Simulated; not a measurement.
# I4Os, PBE0: a self-consistent calculation at fixed positions

Program: an electronic-structure code (development build), plane waves with its own PAW datasets. The cell is a known structure type with other elements put in, at an estimated volume. It was generated, and needn't be a real material.

## Input

Lengths are in Å, energies in eV and positions fractional. Keys for the starting density, mixing and convergence are left out.

```yaml
crystal:
  lattice:
    - [4.552908, 4.780869, 0.0]
    - [4.552908, -4.780869, 0.0]
    - [0.0, 0.0, -4.088372]
  atoms:
    - { symbol: I, position: [0.1894, 0.8106, 0.5] }
    - { symbol: I, position: [0.8106, 0.1894, 0.5] }
    - { symbol: Os, position: [0.0, 0.0, 0.0] }
    - { symbol: I, position: [0.2852, 0.2852, 0.0] }
    - { symbol: I, position: [0.7148, 0.7148, 0.0] }
kpoints:
  mp_grid: { grid: [2, 2, 3], shift: [0, 0, 0] }
magnetization:
  spin_polarized: false
scf:
  occupations: { method: fermi_dirac }
hamiltonian:
  pseudopotentials: { kind: paw }
  xc: pbe0
basis:
  ecutwfc: 420
```

## Result

The hybrid ran on the mesh above. Its free energy and density were then corrected to a 3×3×5 mesh, by adding the change that a PBE run showed between the two meshes.

- Free energy: -41448.7680 eV per cell, -8289.7536 eV per atom (its zero depends on the PAW datasets)
- Valence electrons: 84
- k-points at the start of the run: 6
- Spin: not polarised

Electrons near each atom are the smooth valence density's integral over a sphere (radii in Å: I 1.40, Os 1.40). The spheres may overlap, only waves up to 11 Å⁻¹ are summed, and the values aren't ionic charges.

| Atom | Electrons |
|---|---|
| I 1 | 15.08 |
| I 2 | 15.08 |
| Os 3 | 14.71 |
| I 4 | 15.08 |
| I 5 | 15.08 |

Long-wave Fourier components of the smooth valence density, as its integral over the cell times exp(-iG·r), in electrons:

| h k l | d, Å | Re | Im |
|---|---|---|---|
| 0 1 0 | 6.594 | 18.6 | 0.00 |
| 1 0 0 | 6.594 | 18.6 | 0.00 |
| 1 -1 0 | 4.781 | 20.0 | 0.00 |
| 1 1 0 | 4.553 | 14.5 | 0.00 |
| 0 0 1 | 4.088 | 11.4 | 0.00 |
| 0 1 1 | 3.475 | -3.03 | 0.00 |
| 0 1 -1 | 3.475 | -3.03 | 0.00 |
| 1 0 1 | 3.475 | -3.03 | 0.00 |
| 1 0 -1 | 3.475 | -3.03 | 0.00 |
| 0 2 0 | 3.297 | -25.5 | 0.00 |
| 2 0 0 | 3.297 | -25.5 | 0.00 |
| 1 -1 1 | 3.107 | 45.1 | 0.00 |
| 1 -1 -1 | 3.107 | 45.1 | 0.00 |
| 1 1 1 | 3.042 | -29.8 | 0.00 |

This state isn't known to be the ground state.
